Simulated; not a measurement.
# Ti2Sm2Ge2, PBE: a self-consistent calculation at fixed positions

Program: an electronic-structure code (development build), plane waves with its own PAW datasets. The cell matches entry 1521591 of the Crystallography Open Database, at 0.967 times its volume per atom.

## Input

Lengths are in Å, energies in eV and positions fractional. Keys for the starting density, mixing and convergence are left out.

```yaml
crystal:
  lattice:
    - [4.02932101, 0.0, 0.0]
    - [0.0, 4.02932101, 0.0]
    - [0.0, 0.0, 7.66213706]
  atoms:
    - { symbol: Ti, position: [0.75, 0.25, 0.0], spin: 1.0 }
    - { symbol: Ti, position: [0.25, 0.75, 0.0], spin: 1.0 }
    - { symbol: Sm, position: [0.25, 0.25, 0.657], spin: 5.0 }
    - { symbol: Sm, position: [0.75, 0.75, 0.343], spin: 5.0 }
    - { symbol: Ge, position: [0.25, 0.25, 0.299] }
    - { symbol: Ge, position: [0.75, 0.75, 0.701] }
kpoints:
  mp_grid: { grid: [5, 5, 3], shift: [0.5, 0.5, 0.5] }
magnetization:
  spin_polarized: true
scf:
  occupations: { method: fermi_dirac }
hamiltonian:
  pseudopotentials: { kind: paw }
  xc: pbe
basis:
  ecutwfc: 420
```

## Result

- Free energy: -30079.7743 eV per cell, -5013.2957 eV per atom (its zero depends on the PAW datasets)
- Energy extrapolated to zero smearing: -30079.4807 eV per cell
- Valence electrons: 84
- k-points at the start of the run: 38 (the crystal's symmetry wasn't imposed)
- Spin: collinear
- Total spin moment of the cell: about 10.8 μB

Electrons near each atom are the smooth valence density's integral over a sphere (radii in Å: Ti 1.40, Sm 1.40, Ge 1.40). The spheres may overlap, only waves up to 11 Å⁻¹ are summed, and the values aren't ionic charges. The spin moments are the program's own, from other spheres that don't overlap.

| Atom | Electrons | Spin moment, μB |
|---|---|---|
| Ti 1 | 10.74 | -0.30 |
| Ti 2 | 10.74 | -0.30 |
| Sm 3 | 13.86 | 5.37 |
| Sm 4 | 13.86 | 5.37 |
| Ge 5 | 13.15 | -0.01 |
| Ge 6 | 13.15 | -0.01 |

Long-wave Fourier components of the smooth valence density, as its integral over the cell times exp(-iG·r), in electrons:

| h k l | d, Å | Re | Im |
|---|---|---|---|
| 0 0 1 | 7.662 | -1.80 | 0.00 |
| 0 0 2 | 3.831 | -9.16 | 0.00 |
| 0 1 1 | 3.566 | -3.39 | 0.00 |
| 0 1 -1 | 3.566 | 3.39 | 0.00 |
| 1 0 1 | 3.566 | -3.39 | 0.00 |
| 1 0 -1 | 3.566 | 3.39 | 0.00 |
| 1 1 0 | 2.849 | -21.5 | 0.01 |
| 1 -1 0 | 2.849 | 21.5 | 0.00 |
| 0 1 2 | 2.776 | -4.01 | 0.00 |
| 0 1 -2 | 2.776 | 4.01 | 0.00 |
| 1 0 2 | 2.776 | -4.01 | 0.00 |
| 1 0 -2 | 2.776 | 4.01 | 0.00 |
| 1 1 1 | 2.671 | 27.1 | 0.00 |
| 1 1 -1 | 2.671 | 27.1 | 0.00 |

This state isn't known to be the ground state. An open f shell has many self-consistent states, and a run often ends in a higher one.
